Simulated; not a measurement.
# Au3Ho, HSE06: a self-consistent calculation at fixed positions

Program: an electronic-structure code (development build), plane waves with its own PAW datasets. The cell is a known structure type with other elements put in, at an estimated volume. It was generated, and needn't be a real material.

## Input

Lengths are in Å, energies in eV and positions fractional. Keys for the starting density, mixing and convergence are left out.

```yaml
crystal:
  lattice:
    - [4.288677, 0.0, 0.0]
    - [0.0, 4.288677, 0.0]
    - [0.0, 0.0, 4.288677]
  atoms:
    - { symbol: Au, position: [0.0, 0.5, 0.5] }
    - { symbol: Au, position: [0.5, 0.0, 0.5] }
    - { symbol: Au, position: [0.5, 0.5, 0.0] }
    - { symbol: Ho, position: [0.0, 0.0, 0.0] }
kpoints:
  mp_grid: { grid: [3, 3, 3], shift: [0, 0, 0] }
magnetization:
  spin_polarized: false
scf:
  occupations: { method: fermi_dirac }
hamiltonian:
  pseudopotentials: { kind: paw }
  xc: hse06
basis:
  ecutwfc: 420
```

## Result

The hybrid ran on the mesh above. Its free energy and density were then corrected to a 4×4×4 mesh, by adding the change that a PBE run showed between the two meshes.

- Free energy: -50773.7470 eV per cell, -12693.4368 eV per atom (its zero depends on the PAW datasets)
- Valence electrons: 78
- Spin: not polarised

Electrons near each atom are the smooth valence density's integral over a sphere (radii in Å: Au 1.40, Ho 1.40). The spheres may overlap, only waves up to 11 Å⁻¹ are summed, and the values aren't ionic charges.

| Atom | Electrons |
|---|---|
| Au 1 | 17.89 |
| Au 2 | 17.89 |
| Au 3 | 17.89 |
| Ho 4 | 18.81 |

Long-wave Fourier components of the smooth valence density, as its integral over the cell times exp(-iG·r), in electrons:

| h k l | d, Å | Re | Im |
|---|---|---|---|
| 0 0 1 | 4.289 | 1.42 | 0.00 |
| 0 1 0 | 4.289 | 1.42 | 0.00 |
| 1 0 0 | 4.289 | 1.42 | 0.00 |
| 0 1 1 | 3.033 | 1.69 | 0.00 |
| 0 1 -1 | 3.033 | 1.69 | 0.00 |
| 1 0 1 | 3.033 | 1.69 | 0.00 |
| 1 0 -1 | 3.033 | 1.69 | 0.00 |
| 1 1 0 | 3.033 | 1.69 | 0.00 |
| 1 -1 0 | 3.033 | 1.69 | 0.00 |
| 1 1 1 | 2.476 | 40.4 | 0.00 |
| 1 1 -1 | 2.476 | 40.3 | 0.00 |
| 1 -1 1 | 2.476 | 40.4 | 0.00 |
| 1 -1 -1 | 2.476 | 40.4 | 0.00 |
| 0 0 2 | 2.144 | 33.8 | 0.00 |

This state isn't known to be the ground state.
